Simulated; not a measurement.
# Ho4InGe4Cd2, PBE +U: a self-consistent calculation at fixed positions

Program: an electronic-structure code (development build), plane waves with its own PAW datasets. The cell is a known structure type with other elements put in, then strained and with its atoms displaced. It was generated, and needn't be a real material.

## Input

Lengths are in Å, energies in eV and positions fractional. Keys for the starting density, mixing and convergence are left out.

```yaml
crystal:
  lattice:
    - [0.040426, 4.465106, -0.023633]
    - [8.046411, -2.158746, -0.011717]
    - [2.361246, 0.058626, -6.967873]
  atoms:
    - { symbol: Ho, position: [0.424278, 0.81272, 0.390228] }
    - { symbol: Ho, position: [0.600484, 0.185062, 0.613685] }
    - { symbol: Ho, position: [0.33466, 0.684865, 0.93599] }
    - { symbol: Ho, position: [0.651467, 0.316401, 0.067956] }
    - { symbol: In, position: [0.983529, 0.991087, 0.006046] }
    - { symbol: Ge, position: [0.207127, 0.404201, 0.732292] }
    - { symbol: Ge, position: [0.798132, 0.586887, 0.264585] }
    - { symbol: Ge, position: [0.062144, 0.124753, 0.333634] }
    - { symbol: Ge, position: [0.92954, 0.876899, 0.661564] }
    - { symbol: Cd, position: [0.218395, 0.437811, 0.354192] }
    - { symbol: Cd, position: [0.773727, 0.562547, 0.636075] }
kpoints:
  mp_grid: { grid: [4, 3, 3], shift: [0.0, 0.0, 0.0] }
magnetization:
  spin_polarized: false
scf:
  occupations: { method: fermi_dirac }
hamiltonian:
  pseudopotentials: { kind: paw }
  xc: pbe
  hubbard:
    sites: [{ species: Ho, l: f, u_eff: 2.92 }]
    projectors: all-electron-ortho-atomic
basis:
  ecutwfc: 420
```

## Result

- Free energy: -84552.4188 eV per cell, -7686.5835 eV per atom (its zero depends on the PAW datasets)
- Energy extrapolated to zero smearing: -84552.1237 eV per cell
- Valence electrons: 193
- k-points at the start of the run: 19
- Spin: not polarised

Electrons near each atom are the smooth valence density's integral over a sphere (radii in Å: Ho 1.40, In 1.40, Ge 1.40, Cd 1.40). The spheres may overlap, only waves up to 11 Å⁻¹ are summed, and the values aren't ionic charges.

| Atom | Electrons |
|---|---|
| Ho 1 | 18.93 |
| Ho 2 | 18.93 |
| Ho 3 | 18.95 |
| Ho 4 | 18.94 |
| In 5 | 11.39 |
| Ge 6 | 13.11 |
| Ge 7 | 13.15 |
| Ge 8 | 13.04 |
| Ge 9 | 13.03 |
| Cd 10 | 19.13 |
| Cd 11 | 19.10 |

Eigenvalues of the Hubbard occupation matrices (for one spin):

- Ho 1 4f: 0.01 0.35 0.99 0.99 0.99 1.00 1.00
- Ho 2 4f: 0.01 0.35 0.99 0.99 0.99 1.00 1.00
- Ho 3 4f: 0.01 0.35 0.99 0.99 0.99 0.99 1.00
- Ho 4 4f: 0.01 0.35 0.99 0.99 0.99 0.99 1.00

Long-wave Fourier components of the smooth valence density, as its integral over the cell times exp(-iG·r), in electrons:

| h k l | d, Å | Re | Im |
|---|---|---|---|
| 0 1 0 | 7.632 | -26.4 | 0.15 |
| 0 0 1 | 6.961 | -21.9 | -1.45 |
| 0 1 1 | 6.247 | -3.41 | 1.25 |
| 0 1 -1 | 4.473 | 3.92 | -0.87 |
| 1 0 0 | 4.301 | -3.18 | 2.98 |
| 1 -1 0 | 4.269 | -0.23 | 2.44 |
| 0 2 1 | 3.924 | -6.72 | -0.45 |
| 1 0 1 | 3.837 | -10.7 | -2.80 |
| 0 2 0 | 3.816 | -2.76 | 1.34 |
| 1 -1 -1 | 3.777 | -12.7 | -1.36 |
| 0 1 2 | 3.643 | -7.45 | 3.02 |
| 1 -1 1 | 3.515 | 6.86 | -2.11 |
| 1 0 -1 | 3.503 | 8.92 | -1.74 |
| 0 0 2 | 3.480 | -2.92 | -2.36 |

This state isn't known to be the ground state.
